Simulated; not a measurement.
# Ni2F6Na2, r2SCAN +U: a self-consistent calculation at fixed positions

Program: an electronic-structure code (development build), plane waves with its own PAW datasets. The cell is a known structure type with other elements put in, at an estimated volume. It was generated, and needn't be a real material.

## Input

Lengths are in Å, energies in eV and positions fractional. Keys for the starting density, mixing and convergence are left out.

```yaml
crystal:
  lattice:
    - [3.94426239, 0.0, 0.0]
    - [0.0, 3.94426239, 0.0]
    - [0.0, 0.0, 7.88852479]
  atoms:
    - { symbol: Ni, position: [0.0, 0.0, 0.0], spin: 2.0 }
    - { symbol: Ni, position: [0.0, 0.0, 0.5], spin: -2.0 }
    - { symbol: F, position: [0.5, 0.0, 0.0] }
    - { symbol: F, position: [0.5, 0.0, 0.5] }
    - { symbol: F, position: [0.0, 0.5, 0.0] }
    - { symbol: F, position: [0.0, 0.5, 0.5] }
    - { symbol: F, position: [0.0, 0.0, 0.25] }
    - { symbol: F, position: [0.0, 0.0, 0.75] }
    - { symbol: Na, position: [0.5, 0.5, 0.25] }
    - { symbol: Na, position: [0.5, 0.5, 0.75] }
kpoints:
  mp_grid: { grid: [5, 5, 3], shift: [0.0, 0.0, 0.0] }
magnetization:
  spin_polarized: true
scf:
  occupations: { method: fermi_dirac }
hamiltonian:
  pseudopotentials: { kind: paw }
  xc: r2scan
  hubbard:
    projectors: all-electron-ortho-atomic
    sites: [{ species: Ni, l: d, u_eff: 1.92 }]
basis:
  ecutwfc: 500
```

## Result

- Free energy: -19533.4626 eV per cell, -1953.3463 eV per atom (its zero depends on the PAW datasets)
- Energy extrapolated to zero smearing: -19533.4626 eV per cell
- Valence electrons: 96
- k-points at the start of the run: 12
- Spin: collinear
- Total spin moment of the cell: about 0.0 μB

Electrons near each atom are the smooth valence density's integral over a sphere (radii in Å: Ni 1.38, F 0.96, Na 1.40). The spheres may overlap, only waves up to 11 Å⁻¹ are summed, and the values aren't ionic charges. The spin moments are the program's own, from other spheres that don't overlap.

| Atom | Electrons | Spin moment, μB |
|---|---|---|
| Ni 1 | 17.78 | 1.74 |
| Ni 2 | 17.78 | -1.74 |
| F 3 | 6.77 | 0.06 |
| F 4 | 6.77 | -0.06 |
| F 5 | 6.77 | 0.06 |
| F 6 | 6.77 | -0.06 |
| F 7 | 6.77 | 0.00 |
| F 8 | 6.77 | 0.00 |
| Na 9 | 8.10 | 0.00 |
| Na 10 | 8.10 | 0.00 |

Long-wave Fourier components of the smooth valence density, as the integral over the cell of the density times exp(-iG·r), in electrons:

| h k l | d, Å | Re | Im |
|---|---|---|---|
| 0 0 2 | 3.944 | 27.5 | 0.00 |
| 0 1 0 | 3.944 | 27.5 | 0.00 |
| 1 0 0 | 3.944 | 27.5 | 0.00 |
| 0 1 2 | 2.789 | 28.1 | 0.00 |
| 0 1 -2 | 2.789 | 28.1 | 0.00 |
| 1 0 2 | 2.789 | 28.1 | 0.00 |
| 1 0 -2 | 2.789 | 28.1 | 0.00 |
| 1 1 0 | 2.789 | 28.1 | 0.00 |
| 1 -1 0 | 2.789 | 28.1 | 0.00 |
| 1 1 2 | 2.277 | -15.9 | 0.00 |
| 1 1 -2 | 2.277 | -15.9 | 0.00 |
| 1 -1 2 | 2.277 | -15.9 | 0.00 |
| 1 -1 -2 | 2.277 | -15.9 | 0.00 |
| 0 0 4 | 1.972 | 55.0 | 0.00 |

This state isn't known to be the ground state.
